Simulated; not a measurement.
# IPEu2Ge, PBE: a self-consistent calculation at fixed positions

Program: an electronic-structure code (development build), plane waves with its own PAW datasets. The cell is a crystal's, with a point defect. It was generated, and needn't be a real material.

## Input

Lengths are in Å, energies in eV and positions fractional. Keys for the starting density, mixing and convergence are left out.

```yaml
crystal:
  lattice:
    - [2.283702, 4.020299, 0.033155]
    - [-2.381962, 4.07703, 0.05286]
    - [-0.00142, -2.612986, 8.186058]
  atoms:
    - { symbol: I, position: [0.99213, 0.999663, 0.993431] }
    - { symbol: P, position: [0.52153, 0.500197, 0.505716] }
    - { symbol: Eu, position: [0.274778, 0.24484, 0.707582] }
    - { symbol: Eu, position: [0.745533, 0.767058, 0.321582] }
    - { symbol: Ge, position: [0.603555, 0.71477, 0.9199] }
kpoints:
  mp_grid: { grid: [5, 5, 3], shift: [0.5, 0.0, 0.5] }
magnetization:
  spin_polarized: false
scf:
  occupations: { method: fermi_dirac }
  lower_state_search: "off"
hamiltonian:
  pseudopotentials: { kind: paw }
  xc: pbe
basis:
  ecutwfc: 420
```

## Result

- Free energy: -30085.2652 eV per cell, -6017.0530 eV per atom (its zero depends on the PAW datasets)
- Energy extrapolated to zero smearing: -30084.3700 eV per cell
- Valence electrons: 70
- k-points at the start of the run: 38
- Spin: not polarised

Electrons near each atom are the smooth valence density's integral over a sphere (radii in Å: I 1.40, P 1.39, Eu 1.40, Ge 1.40). The spheres may overlap, only waves up to 11 Å⁻¹ are summed, and the values aren't ionic charges.

| Atom | Electrons |
|---|---|
| I 1 | 15.17 |
| P 2 | 4.33 |
| Eu 3 | 14.71 |
| Eu 4 | 14.67 |
| Ge 5 | 12.98 |

Long-wave Fourier components of the smooth valence density, as its integral over the cell times exp(-iG·r), in electrons:

| h k l | d, Å | Re | Im |
|---|---|---|---|
| 0 0 1 | 8.213 | 11.9 | 8.18 |
| 0 0 2 | 4.107 | 3.74 | 13.6 |
| 0 1 0 | 4.041 | 8.58 | 10.9 |
| 1 1 -1 | 3.980 | 9.13 | -6.29 |
| 1 0 0 | 3.950 | -1.78 | 7.89 |
| 1 1 0 | 3.869 | -12.9 | -7.44 |
| 0 1 -1 | 3.857 | -4.28 | 8.94 |
| 1 0 -1 | 3.800 | -10.5 | 9.28 |
| 0 1 1 | 3.432 | 26.1 | 5.76 |
| 1 0 1 | 3.360 | 23.2 | -1.05 |
| 1 1 -2 | 3.350 | 18.6 | -0.65 |
| 1 1 1 | 3.160 | 15.7 | -9.93 |
| 0 1 -2 | 3.118 | 27.2 | 7.73 |
| 1 0 -2 | 3.100 | 23.6 | 11.4 |

This state isn't known to be the ground state.
